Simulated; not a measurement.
# GeAg2Se4Ba, PBE: a self-consistent calculation at fixed positions

Program: an electronic-structure code (development build), plane waves with its own PAW datasets. The cell is a known structure type with other elements put in, then strained and with its atoms displaced. It was generated, and needn't be a real material.

## Input

Lengths are in Å, energies in eV and positions fractional. Keys for the starting density, mixing and convergence are left out.

```yaml
crystal:
  lattice:
    - [-3.598706, 3.598956, 4.226557]
    - [3.598599, -3.599305, 4.226763]
    - [3.600211, 3.60081, -4.226854]
  atoms:
    - { symbol: Ge, position: [0.509266, 0.498349, 0.994695] }
    - { symbol: Ag, position: [0.770035, 0.274785, 0.519408] }
    - { symbol: Ag, position: [0.25626, 0.751331, 0.500817] }
    - { symbol: Se, position: [0.498648, 0.513917, 0.350076] }
    - { symbol: Se, position: [0.498102, 0.853672, 0.021351] }
    - { symbol: Se, position: [0.140112, 0.149065, 0.607053] }
    - { symbol: Se, position: [0.830186, 0.460328, 0.990923] }
    - { symbol: Ba, position: [0.996622, 0.997478, 0.992618] }
kpoints:
  mp_grid: { grid: [4, 4, 4], shift: [0.0, 0.0, 0.0] }
magnetization:
  spin_polarized: false
scf:
  occupations: { method: fermi_dirac, width: 0.0309 }
  lower_state_search: "off"
hamiltonian:
  pseudopotentials: { kind: paw }
  xc: pbe
basis:
  ecutwfc: 420
```

## Result

- Free energy: -47307.2893 eV per cell, -5913.4112 eV per atom (its zero depends on the PAW datasets)
- Energy extrapolated to zero smearing: -47307.2887 eV per cell
- Valence electrons: 126
- k-points at the start of the run: 36
- Spin: not polarised

Electrons near each atom are the smooth valence density's integral over a sphere (radii in Å: Ge 1.40, Ag 1.40, Se 1.40, Ba 1.40). The spheres may overlap, only waves up to 11 Å⁻¹ are summed, and the values aren't ionic charges.

| Atom | Electrons |
|---|---|
| Ge 1 | 13.34 |
| Ag 2 | 17.98 |
| Ag 3 | 17.93 |
| Se 4 | 15.09 |
| Se 5 | 15.09 |
| Se 6 | 15.06 |
| Se 7 | 15.19 |
| Ba 8 | 7.31 |

Long-wave Fourier components of the smooth valence density, as the integral over the cell of the density times exp(-iG·r), in electrons:

| h k l | d, Å | Re | Im |
|---|---|---|---|
| 0 1 -1 | 5.481 | -18.0 | 1.23 |
| 1 0 0 | 5.481 | -16.3 | 1.91 |
| 1 0 -1 | 5.481 | -16.6 | 2.40 |
| 0 1 0 | 5.481 | -18.6 | -2.21 |
| 0 0 1 | 5.092 | -5.53 | -0.87 |
| 1 -1 0 | 5.090 | -4.60 | 2.17 |
| 1 1 -1 | 4.227 | -36.1 | 1.29 |
| 1 -1 1 | 3.600 | 13.4 | -4.22 |
| 1 -1 -1 | 3.599 | 8.63 | 1.66 |
| 1 1 -2 | 3.252 | 38.0 | -39.5 |
| 1 1 0 | 3.252 | 38.9 | -37.0 |
| 0 2 -1 | 3.252 | 37.0 | 33.6 |
| 2 0 -1 | 3.252 | 33.8 | 27.0 |
| 0 1 -2 | 3.009 | 2.49 | 23.4 |

This state isn't known to be the ground state.
